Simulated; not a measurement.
# Nb2S2, a composed functional: a self-consistent calculation at fixed positions

Program: an electronic-structure code (development build), plane waves with its own PAW datasets. The system is an isolated atom, molecule or cluster in a periodic box.

## Input

Lengths are in Å, energies in eV and positions fractional. Keys for the starting density, mixing and convergence are left out.

```yaml
crystal:
  lattice:
    - [9.953603, 0.0, 0.0]
    - [0.0, 10.083527, 0.0]
    - [0.0, 0.0, 10.575468]
  atoms:
    - { symbol: Nb, position: [0.413070308, 0.577793109, 0.388780709] }
    - { symbol: S, position: [0.586929692, 0.444428581, 0.448875778] }
    - { symbol: Nb, position: [0.538787631, 0.592252016, 0.611219291] }
    - { symbol: S, position: [0.425317531, 0.407747984, 0.535004002] }
kpoints:
  mp_grid: { grid: [1, 1, 1], shift: [0, 0, 0] }
magnetization:
  spin_polarized: false
scf:
  occupations: { method: gaussian, width: 0.0155 }
hamiltonian:
  pseudopotentials: { kind: paw }
  xc:
    exchange: hjs_pbesol
    correlation: pbesol
    exx: { coeff: 0.191, omega: 0.265 }
basis:
  ecutwfc: 420
```

## Result

- Free energy: -10787.0673 eV per cell, -2696.7668 eV per atom (its zero depends on the PAW datasets)
- Valence electrons: 38
- k-points at the start of the run: 1
- Spin: not polarised

Electrons near each atom are the smooth valence density's integral over a sphere (radii in Å: Nb 1.40, S 1.32). The spheres may overlap, only waves up to 11 Å⁻¹ are summed, and the values aren't ionic charges.

| Atom | Electrons |
|---|---|
| Nb 1 | 11.51 |
| S 2 | 5.93 |
| Nb 3 | 11.47 |
| S 4 | 5.91 |

Long-wave Fourier components of the smooth valence density, as its integral over the cell times exp(-iG·r), in electrons:

| h k l | d, Å | Re | Im |
|---|---|---|---|
| 0 0 1 | 10.575 | -29.7 | -0.54 |
| 0 1 0 | 10.084 | -30.8 | 7.16 |
| 1 0 0 | 9.954 | -31.8 | -2.96 |
| 0 1 1 | 7.298 | 23.5 | -3.65 |
| 0 1 -1 | 7.298 | 24.5 | -5.42 |
| 1 0 1 | 7.248 | 20.9 | 1.82 |
| 1 0 -1 | 7.248 | 28.7 | 2.55 |
| 1 1 0 | 7.084 | 26.7 | -4.11 |
| 1 -1 0 | 7.084 | 24.9 | 8.74 |
| 1 1 1 | 5.885 | -16.7 | -0.40 |
| 1 1 -1 | 5.885 | -24.7 | 5.35 |
| 1 -1 1 | 5.885 | -17.0 | -3.04 |
| 1 -1 -1 | 5.885 | -22.1 | -8.56 |
| 0 0 2 | 5.288 | 11.9 | 0.76 |

This state isn't known to be the ground state.
